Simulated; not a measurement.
# Ga3Mg3La3, a composed functional: a self-consistent calculation at fixed positions

Program: an electronic-structure code (development build), plane waves with its own PAW datasets. The cell matches entry 7222781 of the Crystallography Open Database, at 0.995 times its volume per atom.

## Input

Lengths are in Å, energies in eV and positions fractional. Keys for the starting density, mixing and convergence are left out.

```yaml
crystal:
  lattice:
    - [7.59013, 0.0, 0.0]
    - [-3.795065, 6.573251, 0.0]
    - [0.0, 0.0, 4.588824]
  atoms:
    - { symbol: Ga, position: [0.3333, 0.6667, 0.5] }
    - { symbol: Ga, position: [0.6667, 0.3333, 0.5] }
    - { symbol: Ga, position: [0.0, 0.0, 0.0] }
    - { symbol: Mg, position: [0.2415, 0.0, 0.5] }
    - { symbol: Mg, position: [0.7585, 0.7585, 0.5] }
    - { symbol: Mg, position: [0.0, 0.2415, 0.5] }
    - { symbol: La, position: [0.57829, 0.0, 0.0] }
    - { symbol: La, position: [0.42171, 0.42171, 0.0] }
    - { symbol: La, position: [0.0, 0.57829, 0.0] }
kpoints:
  mp_grid: { grid: [2, 2, 2], shift: [0, 0, 0] }
magnetization:
  spin_polarized: false
scf:
  occupations: { method: fermi_dirac }
hamiltonian:
  pseudopotentials: { kind: paw }
  xc: { exchange: pbe, correlation: pbe, exx: { coeff: 0.224 } }
basis:
  ecutwfc: 420
```

## Result

The hybrid ran on the mesh above. Its free energy and density were then corrected to a 3×3×4 mesh, by adding the change that a PBE run showed between the two meshes.

- Free energy: -35886.8067 eV per cell, -3987.4230 eV per atom (its zero depends on the PAW datasets)
- Valence electrons: 102
- k-points at the start of the run: 6
- Spin: not polarised

Electrons near each atom are the smooth valence density's integral over a sphere (radii in Å: Ga 1.40, Mg 1.40, La 1.40). The spheres may overlap, only waves up to 11 Å⁻¹ are summed, and the values aren't ionic charges.

| Atom | Electrons |
|---|---|
| Ga 1 | 12.08 |
| Ga 2 | 12.08 |
| Ga 3 | 12.04 |
| Mg 4 | 8.94 |
| Mg 5 | 8.94 |
| Mg 6 | 8.94 |
| La 7 | 8.17 |
| La 8 | 8.18 |
| La 9 | 8.17 |

Long-wave Fourier components of the smooth valence density, as its integral over the cell times exp(-iG·r), in electrons:

| h k l | d, Å | Re | Im |
|---|---|---|---|
| 0 1 0 | 6.573 | 3.40 | 0.00 |
| 1 0 0 | 6.573 | 3.40 | 0.00 |
| 1 -1 0 | 6.573 | 3.38 | 0.00 |
| 0 0 1 | 4.589 | -15.7 | 0.00 |
| 1 1 0 | 3.795 | 17.3 | -4.94 |
| 1 -2 0 | 3.795 | 17.3 | -4.94 |
| 2 -1 0 | 3.795 | 17.3 | 4.94 |
| 0 1 1 | 3.763 | 7.65 | 0.00 |
| 0 1 -1 | 3.763 | 7.65 | 0.00 |
| 1 0 1 | 3.763 | 7.65 | 0.00 |
| 1 0 -1 | 3.763 | 7.65 | 0.00 |
| 1 -1 1 | 3.763 | 7.66 | 0.00 |
| 1 -1 -1 | 3.763 | 7.66 | 0.00 |
| 0 2 0 | 3.287 | 2.18 | 0.00 |

This state isn't known to be the ground state.
